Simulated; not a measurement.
# C4B4Tb2, PBE: a self-consistent calculation at fixed positions

Program: an electronic-structure code (development build), plane waves with its own PAW datasets. The cell is strained, with displaced atoms. It was generated, and needn't be a real material.

## Input

Lengths are in Å, energies in eV and positions fractional. Keys for the starting density, mixing and convergence are left out.

```yaml
crystal:
  lattice:
    - [5.458176, -0.066871, 0.039512]
    - [-0.066871, 5.258851, -0.033757]
    - [0.02648, -0.022623, 3.499244]
  atoms:
    - { symbol: C, position: [0.142777, 0.665071, 0.514766] }
    - { symbol: C, position: [0.341375, 0.148021, 0.488058] }
    - { symbol: C, position: [0.844055, 0.323468, 0.524035] }
    - { symbol: C, position: [0.67505, 0.838561, 0.463964] }
    - { symbol: B, position: [0.359456, 0.869049, 0.50203] }
    - { symbol: B, position: [0.148581, 0.351501, 0.507379] }
    - { symbol: B, position: [0.660721, 0.153216, 0.488843] }
    - { symbol: B, position: [0.866111, 0.673588, 0.493456] }
    - { symbol: Tb, position: [0.992147, 0.01138, 0.022413] }
    - { symbol: Tb, position: [0.505147, 0.511777, 0.010039] }
kpoints:
  mp_grid: { grid: [4, 4, 5], shift: [0.5, 0.5, 0.0] }
magnetization:
  spin_polarized: false
scf:
  occupations: { method: fermi_dirac }
  lower_state_search: "off"
hamiltonian:
  pseudopotentials: { kind: paw }
  xc: pbe
basis:
  ecutwfc: 420
```

## Result

- Free energy: -21507.1871 eV per cell, -2150.7187 eV per atom (its zero depends on the PAW datasets)
- Energy extrapolated to zero smearing: -21506.4470 eV per cell
- Valence electrons: 66
- k-points at the start of the run: 40
- Spin: not polarised

Electrons near each atom are the smooth valence density's integral over a sphere (radii in Å: C 1.06, B 1.15, Tb 1.40). The spheres may overlap, only waves up to 11 Å⁻¹ are summed, and the values aren't ionic charges.

| Atom | Electrons |
|---|---|
| C 1 | 4.28 |
| C 2 | 4.33 |
| C 3 | 4.37 |
| C 4 | 4.38 |
| B 5 | 3.77 |
| B 6 | 3.68 |
| B 7 | 4.01 |
| B 8 | 4.02 |
| Tb 9 | 17.14 |
| Tb 10 | 17.01 |

Long-wave Fourier components of the smooth valence density, as its integral over the cell times exp(-iG·r), in electrons:

| h k l | d, Å | Re | Im |
|---|---|---|---|
| 1 0 0 | 5.456 | 0.89 | 1.70 |
| 0 1 0 | 5.257 | 1.06 | 0.06 |
| 1 -1 0 | 3.834 | 21.5 | 1.96 |
| 1 1 0 | 3.740 | 21.0 | -1.16 |
| 0 0 1 | 3.499 | 8.11 | -2.93 |
| 1 0 1 | 2.965 | -0.18 | 0.52 |
| 0 1 -1 | 2.930 | -1.15 | 1.68 |
| 1 0 -1 | 2.926 | -1.17 | 0.82 |
| 0 1 1 | 2.896 | -0.35 | -1.56 |
| 2 0 0 | 2.728 | 16.5 | 0.64 |
| 0 2 0 | 2.629 | 15.2 | -3.12 |
| 1 -1 1 | 2.610 | 24.6 | -0.92 |
| 1 -1 -1 | 2.560 | 23.4 | 4.64 |
| 1 1 1 | 2.556 | 24.0 | -2.95 |

This state isn't known to be the ground state.
